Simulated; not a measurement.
# Os3AuS8, PBE: a self-consistent calculation at fixed positions

Program: an electronic-structure code (development build), plane waves with its own PAW datasets. The cell is a crystal's, with a point defect. It was generated, and needn't be a real material.

## Input

Lengths are in Å, energies in eV and positions fractional. Keys for the starting density, mixing and convergence are left out.

```yaml
crystal:
  lattice:
    - [5.712966, 0.016604, -0.054976]
    - [0.016604, 5.673255, -0.003508]
    - [-0.054976, -0.003508, 5.593827]
  atoms:
    - { symbol: Os, position: [0.019629, 0.995205, 0.991758] }
    - { symbol: Au, position: [0.47561, 0.972934, 0.505912] }
    - { symbol: Os, position: [0.480885, 0.476652, 0.975145] }
    - { symbol: Os, position: [0.998363, 0.517235, 0.461347] }
    - { symbol: S, position: [0.365984, 0.367407, 0.377783] }
    - { symbol: S, position: [0.11485, 0.597903, 0.85022] }
    - { symbol: S, position: [0.887429, 0.128988, 0.651957] }
    - { symbol: S, position: [0.625094, 0.861804, 0.110025] }
    - { symbol: S, position: [0.603645, 0.62204, 0.612046] }
    - { symbol: S, position: [0.868123, 0.37167, 0.131706] }
    - { symbol: S, position: [0.150746, 0.866572, 0.378024] }
    - { symbol: S, position: [0.379851, 0.129196, 0.88555] }
kpoints:
  mp_grid: { grid: [3, 3, 3], shift: [0.0, 0.5, 0.0] }
magnetization:
  spin_polarized: false
scf:
  occupations: { method: fermi_dirac }
  lower_state_search: "off"
hamiltonian:
  pseudopotentials: { kind: paw }
  xc: pbe
basis:
  ecutwfc: 420
```

## Result

- Free energy: -54517.4730 eV per cell, -4543.1227 eV per atom (its zero depends on the PAW datasets)
- Energy extrapolated to zero smearing: -54517.3797 eV per cell
- Valence electrons: 115
- k-points at the start of the run: 14
- Spin: not polarised

Electrons near each atom are the smooth valence density's integral over a sphere (radii in Å: Os 1.40, Au 1.40, S 1.32). The spheres may overlap, only waves up to 11 Å⁻¹ are summed, and the values aren't ionic charges.

| Atom | Electrons |
|---|---|
| Os 1 | 15.23 |
| Au 2 | 18.57 |
| Os 3 | 15.37 |
| Os 4 | 15.41 |
| S 5 | 5.57 |
| S 6 | 5.66 |
| S 7 | 5.56 |
| S 8 | 5.45 |
| S 9 | 5.72 |
| S 10 | 5.74 |
| S 11 | 6.03 |
| S 12 | 5.92 |

Long-wave Fourier components of the smooth valence density, as its integral over the cell times exp(-iG·r), in electrons:

| h k l | d, Å | Re | Im |
|---|---|---|---|
| 1 0 0 | 5.712 | -3.15 | -6.58 |
| 0 1 0 | 5.673 | 1.87 | 2.04 |
| 0 0 1 | 5.593 | -2.53 | 0.95 |
| 1 1 0 | 4.037 | -2.83 | -2.34 |
| 1 0 -1 | 4.036 | 2.81 | 4.42 |
| 1 -1 0 | 4.014 | -3.09 | -2.31 |
| 0 1 -1 | 3.985 | -2.83 | -7.78 |
| 0 1 1 | 3.981 | -1.02 | -3.65 |
| 1 0 1 | 3.958 | 3.37 | -2.72 |
| 1 1 -1 | 3.296 | 32.9 | 0.74 |
| 1 -1 -1 | 3.281 | 35.2 | -4.59 |
| 1 1 1 | 3.251 | 30.9 | 8.87 |
| 1 -1 1 | 3.241 | 32.5 | 3.40 |
| 2 0 0 | 2.856 | 36.2 | 3.63 |

This state isn't known to be the ground state.
